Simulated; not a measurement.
# Y2P2O8, PBE: a self-consistent calculation at fixed positions

Program: an electronic-structure code (development build), plane waves with its own PAW datasets. The cell matches entry 1011143 of the Crystallography Open Database, at 0.973 times its volume per atom.

## Input

Lengths are in Å, energies in eV and positions fractional. Keys for the starting density, mixing and convergence are left out.

```yaml
crystal:
  lattice:
    - [-3.400144, 3.400144, 3.059238]
    - [3.400144, -3.400144, 3.059238]
    - [3.400144, 3.400144, -3.059238]
  atoms:
    - { symbol: "Y", position: [0.0, 0.0, 0.0] }
    - { symbol: "Y", position: [0.75, 0.25, 0.5] }
    - { symbol: P, position: [0.5, 0.5, 0.0] }
    - { symbol: P, position: [0.25, 0.75, 0.5] }
    - { symbol: O, position: [0.481, 0.304, 0.177] }
    - { symbol: O, position: [0.054, 0.377, 0.323] }
    - { symbol: O, position: [0.127, 0.304, 0.823] }
    - { symbol: O, position: [0.054, 0.731, 0.677] }
    - { symbol: O, position: [0.269, 0.946, 0.323] }
    - { symbol: O, position: [0.696, 0.519, 0.823] }
    - { symbol: O, position: [0.623, 0.946, 0.677] }
    - { symbol: O, position: [0.696, 0.873, 0.177] }
kpoints:
  mp_grid: { grid: [4, 4, 4], shift: [0.5, 0.5, 0.5] }
magnetization:
  spin_polarized: false
scf:
  occupations: { method: methfessel_paxton, width: 0.0847 }
  lower_state_search: "off"
hamiltonian:
  pseudopotentials: { kind: paw }
  xc: pbe
basis:
  ecutwfc: 420
```

## Result

- Free energy: -13759.7878 eV per cell, -1146.6490 eV per atom (its zero depends on the PAW datasets)
- Energy extrapolated to zero smearing: -13759.7878 eV per cell
- Valence electrons: 80
- k-points at the start of the run: 11
- Spin: not polarised

Electrons near each atom are the smooth valence density's integral over a sphere (radii in Å: Y 1.40, P 1.39, O 0.95). The spheres may overlap, only waves up to 11 Å⁻¹ are summed, and the values aren't ionic charges.

| Atom | Electrons |
|---|---|
| Y 1 | 9.33 |
| Y 2 | 9.33 |
| P 3 | 6.95 |
| P 4 | 6.95 |
| O 5 | 5.80 |
| O 6 | 5.80 |
| O 7 | 5.80 |
| O 8 | 5.80 |
| O 9 | 5.80 |
| O 10 | 5.80 |
| O 11 | 5.80 |
| O 12 | 5.80 |

Long-wave Fourier components of the smooth valence density, as its integral over the cell times exp(-iG·r), in electrons:

| h k l | d, Å | Re | Im |
|---|---|---|---|
| 0 1 0 | 4.548 | 5.21 | -5.21 |
| 0 1 -1 | 4.548 | 5.21 | 5.21 |
| 1 0 0 | 4.548 | 5.21 | 5.21 |
| 1 0 -1 | 4.548 | 5.21 | -5.21 |
| 1 -1 1 | 3.400 | 23.4 | 0.00 |
| 1 -1 -1 | 3.400 | 23.4 | 0.00 |
| 0 1 1 | 2.723 | -4.25 | -4.25 |
| 0 1 -2 | 2.723 | -4.25 | 4.25 |
| 1 0 1 | 2.723 | -4.25 | 4.25 |
| 1 0 -2 | 2.723 | -4.25 | -4.25 |
| 1 -2 0 | 2.723 | -4.25 | 4.25 |
| 1 -2 1 | 2.723 | -4.25 | -4.25 |
| 2 -1 0 | 2.723 | -4.25 | 4.25 |
| 2 -1 -1 | 2.723 | -4.25 | -4.25 |

This state isn't known to be the ground state.
